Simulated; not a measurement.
# F6LaVRb2, BLYP: a self-consistent calculation at fixed positions

Program: an electronic-structure code (development build), plane waves with its own PAW datasets. The cell is a known structure type with other elements put in, at an estimated volume. It was generated, and needn't be a real material.

## Input

Lengths are in Å, energies in eV and positions fractional. Keys for the starting density, mixing and convergence are left out.

```yaml
crystal:
  lattice:
    - [0.0, 4.367117, 4.367117]
    - [4.367117, 0.0, 4.367117]
    - [4.367117, 4.367117, 0.0]
  atoms:
    - { symbol: F, position: [0.77, 0.23, 0.23] }
    - { symbol: F, position: [0.23, 0.77, 0.23] }
    - { symbol: F, position: [0.23, 0.77, 0.77] }
    - { symbol: F, position: [0.77, 0.23, 0.77] }
    - { symbol: F, position: [0.23, 0.23, 0.77] }
    - { symbol: F, position: [0.77, 0.77, 0.23] }
    - { symbol: La, position: [0.5, 0.5, 0.5] }
    - { symbol: V, position: [0.0, 0.0, 0.0] }
    - { symbol: Rb, position: [0.25, 0.25, 0.25] }
    - { symbol: Rb, position: [0.75, 0.75, 0.75] }
kpoints:
  mp_grid: { grid: [4, 4, 4], shift: [0.0, 0.0, 0.0] }
magnetization:
  spin_polarized: false
scf:
  occupations: { method: fermi_dirac }
  lower_state_search: "off"
hamiltonian:
  pseudopotentials: { kind: paw }
  xc: blyp
basis:
  ecutwfc: 420
```

## Result

- Free energy: -20623.0042 eV per cell, -2062.3004 eV per atom (its zero depends on the PAW datasets)
- Energy extrapolated to zero smearing: -20622.8235 eV per cell
- Valence electrons: 84
- k-points at the start of the run: 8
- Spin: not polarised

Electrons near each atom are the smooth valence density's integral over a sphere (radii in Å: F 0.96, La 1.40, V 1.40, Rb 1.40). The spheres may overlap, only waves up to 11 Å⁻¹ are summed, and the values aren't ionic charges.

| Atom | Electrons |
|---|---|
| F 1 | 6.74 |
| F 2 | 6.74 |
| F 3 | 6.74 |
| F 4 | 6.74 |
| F 5 | 6.74 |
| F 6 | 6.74 |
| La 7 | 8.38 |
| V 8 | 12.76 |
| Rb 9 | 7.47 |
| Rb 10 | 7.47 |

Long-wave Fourier components of the smooth valence density, as its integral over the cell times exp(-iG·r), in electrons:

| h k l | d, Å | Re | Im |
|---|---|---|---|
| 0 0 1 | 5.043 | 8.38 | 0.00 |
| 0 1 0 | 5.043 | 8.38 | 0.00 |
| 1 0 0 | 5.043 | 8.38 | 0.00 |
| 1 1 1 | 5.043 | 8.38 | 0.00 |
| 0 1 1 | 4.367 | 17.9 | 0.00 |
| 1 0 1 | 4.367 | 17.9 | 0.00 |
| 1 1 0 | 4.367 | 17.9 | 0.00 |
| 0 1 -1 | 3.088 | 11.0 | 0.00 |
| 1 0 -1 | 3.088 | 11.0 | 0.00 |
| 1 1 2 | 3.088 | 11.0 | 0.00 |
| 1 2 1 | 3.088 | 11.0 | 0.00 |
| 1 -1 0 | 3.088 | 11.0 | 0.00 |
| 2 1 1 | 3.088 | 11.0 | 0.00 |
| 0 1 2 | 2.634 | 3.20 | 0.00 |

This state isn't known to be the ground state.
